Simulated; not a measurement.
# Rb2Na2S2, r2SCAN: a self-consistent calculation at fixed positions

Program: an electronic-structure code (development build), plane waves with its own PAW datasets. The cell is a slab in vacuum. It was generated, and needn't be a real material.

## Input

Lengths are in Å, energies in eV and positions fractional. Keys for the starting density, mixing and convergence are left out.

```yaml
crystal:
  lattice:
    - [8.95724, 0.0, 0.0]
    - [-2.403745, -6.021457, 0.0]
    - [0.0, 0.0, 19.61559035]
  atoms:
    - { symbol: Rb, position: [0.597878, 0.579033, 0.4610785] }
    - { symbol: Rb, position: [0.181723, 0.340522, 0.56667121] }
    - { symbol: Na, position: [0.97371, 0.027461, 0.43332879] }
    - { symbol: Na, position: [0.010523, 0.560092, 0.43566339] }
    - { symbol: S, position: [0.060051, 0.796054, 0.54035199] }
    - { symbol: S, position: [0.713929, 0.203407, 0.49213891] }
kpoints:
  mp_grid: { grid: [2, 3, 1], shift: [0.0, 0.5, 0.0] }
magnetization:
  spin_polarized: false
scf:
  occupations: { method: fermi_dirac, width: 0.0259 }
  lower_state_search: "off"
hamiltonian:
  pseudopotentials: { kind: paw }
  xc: r2scan
efield:
  axis: 3
  dipole_correction: true
basis:
  ecutwfc: 500
```

## Result

- Free energy: -11347.0651 eV per cell, -1891.1775 eV per atom (its zero depends on the PAW datasets)
- Energy extrapolated to zero smearing: -11347.0651 eV per cell
- Valence electrons: 48
- k-points at the start of the run: 4
- Spin: not polarised

Electrons near each atom are the smooth valence density's integral over a sphere (radii in Å: Rb 1.40, Na 1.40, S 1.32). The spheres may overlap, only waves up to 11 Å⁻¹ are summed, and the values aren't ionic charges.

| Atom | Electrons |
|---|---|
| Rb 1 | 7.46 |
| Rb 2 | 7.44 |
| Na 3 | 8.21 |
| Na 4 | 8.32 |
| S 5 | 5.16 |
| S 6 | 5.09 |

Long-wave Fourier components of the smooth valence density, as its integral over the cell times exp(-iG·r), in electrons:

| h k l | d, Å | Re | Im |
|---|---|---|---|
| 0 0 1 | 19.616 | -44.6 | -4.32 |
| 0 0 2 | 9.808 | 35.4 | 7.96 |
| 1 0 0 | 8.319 | 17.6 | 2.01 |
| 1 0 1 | 7.659 | -10.8 | -4.65 |
| 1 0 -1 | 7.659 | -20.8 | -0.07 |
| 0 0 3 | 6.538 | -22.6 | -10.4 |
| 1 0 2 | 6.344 | 2.12 | 7.37 |
| 1 0 -2 | 6.344 | 19.9 | -0.80 |
| 1 -1 0 | 6.060 | 4.56 | 0.13 |
| 0 1 0 | 6.021 | -6.09 | -0.96 |
| 1 -1 1 | 5.790 | -5.09 | 0.18 |
| 1 -1 -1 | 5.790 | -2.95 | 0.15 |
| 0 1 1 | 5.756 | 7.78 | 0.75 |
| 0 1 -1 | 5.756 | 3.55 | 0.81 |

This state isn't known to be the ground state.
